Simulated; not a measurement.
# Bi2Cd2I2Se4, PBE: a self-consistent calculation at fixed positions

Program: an electronic-structure code (development build), plane waves with its own PAW datasets. The cell is strained, with displaced atoms. It was generated, and needn't be a real material.

## Input

Lengths are in Å, energies in eV and positions fractional. Keys for the starting density, mixing and convergence are left out.

```yaml
crystal:
  lattice:
    - [-0.135141, 4.081065, 0.050735]
    - [7.02214, -2.260701, -0.101694]
    - [0.273321, -0.128396, -10.438896]
  atoms:
    - { symbol: Bi, position: [0.256343, 0.568496, 0.311591] }
    - { symbol: Bi, position: [0.747396, 0.430064, 0.704798] }
    - { symbol: Cd, position: [0.003198, 0.015413, 0.483533] }
    - { symbol: Cd, position: [0.039867, 0.027186, 0.988782] }
    - { symbol: I, position: [0.40518, 0.689835, 0.92068] }
    - { symbol: I, position: [0.615652, 0.253355, 0.080175] }
    - { symbol: Se, position: [0.889938, 0.85396, 0.272421] }
    - { symbol: Se, position: [0.084061, 0.143371, 0.739531] }
    - { symbol: Se, position: [0.290089, 0.661482, 0.558495] }
    - { symbol: Se, position: [0.625428, 0.27101, 0.443404] }
kpoints:
  mp_grid: { grid: [5, 3, 2], shift: [0.5, 0.0, 0.5] }
magnetization:
  spin_polarized: false
scf:
  occupations: { method: fermi_dirac }
  lower_state_search: "off"
hamiltonian:
  pseudopotentials: { kind: paw }
  xc: pbe
basis:
  ecutwfc: 420
```

## Result

- Free energy: -78207.6738 eV per cell, -7820.7674 eV per atom (its zero depends on the PAW datasets)
- Energy extrapolated to zero smearing: -78207.6735 eV per cell
- Valence electrons: 168
- k-points at the start of the run: 15
- Spin: not polarised

Electrons near each atom are the smooth valence density's integral over a sphere (radii in Å: Bi 1.40, Cd 1.40, I 1.40, Se 1.40). The spheres may overlap, only waves up to 11 Å⁻¹ are summed, and the values aren't ionic charges.

| Atom | Electrons |
|---|---|
| Bi 1 | 12.67 |
| Bi 2 | 12.63 |
| Cd 3 | 18.70 |
| Cd 4 | 18.70 |
| I 5 | 15.08 |
| I 6 | 15.16 |
| Se 7 | 15.00 |
| Se 8 | 14.98 |
| Se 9 | 15.00 |
| Se 10 | 14.98 |

Long-wave Fourier components of the smooth valence density, as its integral over the cell times exp(-iG·r), in electrons:

| h k l | d, Å | Re | Im |
|---|---|---|---|
| 0 0 1 | 10.433 | -12.9 | 0.10 |
| 0 1 0 | 6.939 | 15.3 | -7.97 |
| 0 1 1 | 5.876 | 18.5 | -6.63 |
| 0 1 -1 | 5.684 | -0.20 | 3.63 |
| 0 0 2 | 5.217 | 24.5 | 9.56 |
| 0 1 2 | 4.244 | 7.20 | -0.51 |
| 0 1 -2 | 4.100 | 34.4 | -10.1 |
| 1 -1 0 | 3.978 | 20.2 | 3.65 |
| 1 0 0 | 3.843 | 19.0 | -4.43 |
| 1 -1 -1 | 3.759 | 13.1 | -0.78 |
| 1 -1 1 | 3.677 | -1.09 | 0.71 |
| 1 0 -1 | 3.620 | -18.1 | -1.59 |
| 1 0 1 | 3.592 | 3.00 | 3.07 |
| 0 0 3 | 3.478 | 13.0 | -4.38 |

This state isn't known to be the ground state.
